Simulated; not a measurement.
# Pb3O8V2, PBE: a self-consistent calculation at fixed positions

Program: an electronic-structure code (development build), plane waves with its own PAW datasets. The cell is strained, with displaced atoms. It was generated, and needn't be a real material.

## Input

Lengths are in Å, energies in eV and positions fractional. Keys for the starting density, mixing and convergence are left out.

```yaml
crystal:
  lattice:
    - [7.83076351, 0.1245638, -0.01678064]
    - [5.52639965, 5.72276135, -0.01311716]
    - [5.46247038, 2.39477061, 5.04433754]
  atoms:
    - { symbol: Pb, position: [0.99324009, 0.98869257, 0.01656397] }
    - { symbol: O, position: [0.31568408, 0.35386307, 0.32776264] }
    - { symbol: O, position: [0.68793105, 0.65351808, 0.67037443] }
    - { symbol: O, position: [0.27175303, 0.3114704, 0.73560394] }
    - { symbol: O, position: [0.74644995, 0.31266886, 0.25104907] }
    - { symbol: O, position: [0.28518875, 0.74889597, 0.28440725] }
    - { symbol: O, position: [0.73195537, 0.69403106, 0.25750226] }
    - { symbol: O, position: [0.73861553, 0.2440836, 0.69578159] }
    - { symbol: O, position: [0.23323647, 0.71105464, 0.73165798] }
    - { symbol: Pb, position: [0.18895077, 0.19440089, 0.24057101] }
    - { symbol: Pb, position: [0.79997445, 0.7998289, 0.77574343] }
    - { symbol: V, position: [0.40935279, 0.39321126, 0.42672134] }
    - { symbol: V, position: [0.57630128, 0.58763667, 0.60057504] }
kpoints:
  mp_grid: { grid: [4, 4, 4], shift: [0.0, 0.0, 0.0] }
magnetization:
  spin_polarized: false
scf:
  occupations: { method: fermi_dirac }
  lower_state_search: "off"
hamiltonian:
  pseudopotentials: { kind: paw }
  xc: pbe
basis:
  ecutwfc: 420
```

## Result

- Free energy: -46086.0392 eV per cell, -3545.0799 eV per atom (its zero depends on the PAW datasets)
- Energy extrapolated to zero smearing: -46086.0392 eV per cell
- Valence electrons: 116
- k-points at the start of the run: 36
- Spin: not polarised

Electrons near each atom are the smooth valence density's integral over a sphere (radii in Å: Pb 1.40, O 0.95, V 1.40). The spheres may overlap, only waves up to 11 Å⁻¹ are summed, and the values aren't ionic charges.

| Atom | Electrons |
|---|---|
| Pb 1 | 11.59 |
| O 2 | 5.71 |
| O 3 | 5.62 |
| O 4 | 5.78 |
| O 5 | 5.63 |
| O 6 | 5.57 |
| O 7 | 5.61 |
| O 8 | 5.60 |
| O 9 | 5.63 |
| Pb 10 | 11.64 |
| Pb 11 | 11.65 |
| V 12 | 15.16 |
| V 13 | 14.23 |

Long-wave Fourier components of the smooth valence density, as its integral over the cell times exp(-iG·r), in electrons:

| h k l | d, Å | Re | Im |
|---|---|---|---|
| 1 1 1 | 7.047 | -5.42 | -0.46 |
| 0 1 0 | 5.126 | -13.7 | 0.35 |
| 1 0 0 | 5.064 | -7.31 | 0.10 |
| 0 0 1 | 5.057 | -14.9 | -0.03 |
| 1 1 0 | 4.719 | 8.73 | 0.99 |
| 0 1 1 | 4.707 | 6.01 | 1.30 |
| 1 0 1 | 4.650 | 6.50 | 0.85 |
| 1 2 1 | 3.776 | -6.77 | 0.89 |
| 2 1 1 | 3.698 | -6.28 | 1.87 |
| 1 1 2 | 3.686 | -2.99 | -1.80 |
| 2 2 2 | 3.523 | -18.4 | -1.67 |
| 2 2 1 | 3.315 | 30.7 | 3.90 |
| 1 2 2 | 3.305 | 29.5 | -0.96 |
| 2 1 2 | 3.249 | 30.9 | -1.52 |

This state isn't known to be the ground state.
